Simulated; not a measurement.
# RuSnAg2S4, PBEsol with spin-orbit coupling: a self-consistent calculation at fixed positions

Program: an electronic-structure code (development build), plane waves with its own PAW datasets. The cell is a known structure type with other elements put in, at an estimated volume. It was generated, and needn't be a real material.

## Input

Lengths are in Å, energies in eV and positions fractional. Keys for the starting density, mixing and convergence are left out.

```yaml
crystal:
  lattice:
    - [0.0, 5.789429, 0.0]
    - [5.789429, 0.0, 0.0]
    - [2.894715, 2.894715, -5.52719]
  atoms:
    - { symbol: Ru, position: [0.0, 0.0, 0.0], spin: 2, spin_axis: [0.0, 1.0, 0.0] }
    - { symbol: Sn, position: [0.5, 0.5, 0.0] }
    - { symbol: Ag, position: [0.25, 0.75, 0.5] }
    - { symbol: Ag, position: [0.75, 0.25, 0.5] }
    - { symbol: S, position: [0.377, 0.377, 0.736] }
    - { symbol: S, position: [0.623, 0.113, 0.264] }
    - { symbol: S, position: [0.887, 0.887, 0.736] }
    - { symbol: S, position: [0.113, 0.623, 0.264] }
kpoints:
  mp_grid: { grid: [4, 4, 3], shift: [0.0, 0.0, 0.5] }
magnetization:
  noncollinear: true
  spin_orbit: true
scf:
  occupations: { method: fermi_dirac, width: 0.0351 }
hamiltonian:
  pseudopotentials: { kind: paw_fr }
  xc: pbesol
basis:
  ecutwfc: 420
```

## Result

- Free energy: -30358.1883 eV per cell, -3794.7735 eV per atom (its zero depends on the PAW datasets)
- Energy extrapolated to zero smearing: -30358.1780 eV per cell
- Valence electrons: 92
- k-points at the start of the run: 48
- Spin: spinor wavefunctions
- Total spin moment of the cell: about (-1.6, 1.8, 0.0) μB

Electrons near each atom are the smooth valence density's integral over a sphere (radii in Å: Ru 1.40, Sn 1.40, Ag 1.40, S 1.32). The spheres may overlap, only waves up to 11 Å⁻¹ are summed, and the values aren't ionic charges. The spin moments are the program's own, under a smooth weight round each atom that overlaps its neighbours', so an atom can show some of a neighbour's spin and they needn't add up to the total.

| Atom | Electrons | Spin moment (x, y, z), μB |
|---|---|---|
| Ru 1 | 14.80 | -0.99, 1.07, -0.01 |
| Sn 2 | 12.20 | -0.01, 0.01, 0.00 |
| Ag 3 | 18.23 | -0.03, 0.02, 0.00 |
| Ag 4 | 18.23 | -0.02, 0.03, 0.00 |
| S 5 | 5.36 | -0.04, 0.05, 0.00 |
| S 6 | 5.36 | -0.05, 0.05, 0.00 |
| S 7 | 5.36 | -0.05, 0.05, 0.00 |
| S 8 | 5.36 | -0.05, 0.05, 0.00 |

Long-wave Fourier components of the smooth valence density, as its integral over the cell times exp(-iG·r), in electrons:

| h k l | d, Å | Re | Im |
|---|---|---|---|
| 0 0 1 | 5.527 | -9.84 | 0.00 |
| 0 1 1 | 5.129 | 2.45 | 0.00 |
| 1 0 1 | 5.129 | 2.45 | 0.00 |
| 0 1 0 | 5.129 | 2.45 | 0.00 |
| 1 0 0 | 5.129 | 2.45 | 0.00 |
| 1 1 1 | 4.094 | -8.14 | 0.00 |
| 1 -1 0 | 4.094 | -8.14 | 0.00 |
| 1 1 2 | 3.290 | 45.8 | -11.9 |
| 1 -1 1 | 3.290 | 45.8 | 11.9 |
| 1 -1 -1 | 3.290 | 45.8 | -11.9 |
| 1 1 0 | 3.290 | 45.8 | 11.9 |
| 0 1 2 | 3.109 | 1.31 | 0.00 |
| 0 1 -1 | 3.109 | 1.31 | 0.00 |
| 1 0 2 | 3.109 | 1.31 | 0.00 |

This state isn't known to be the ground state.
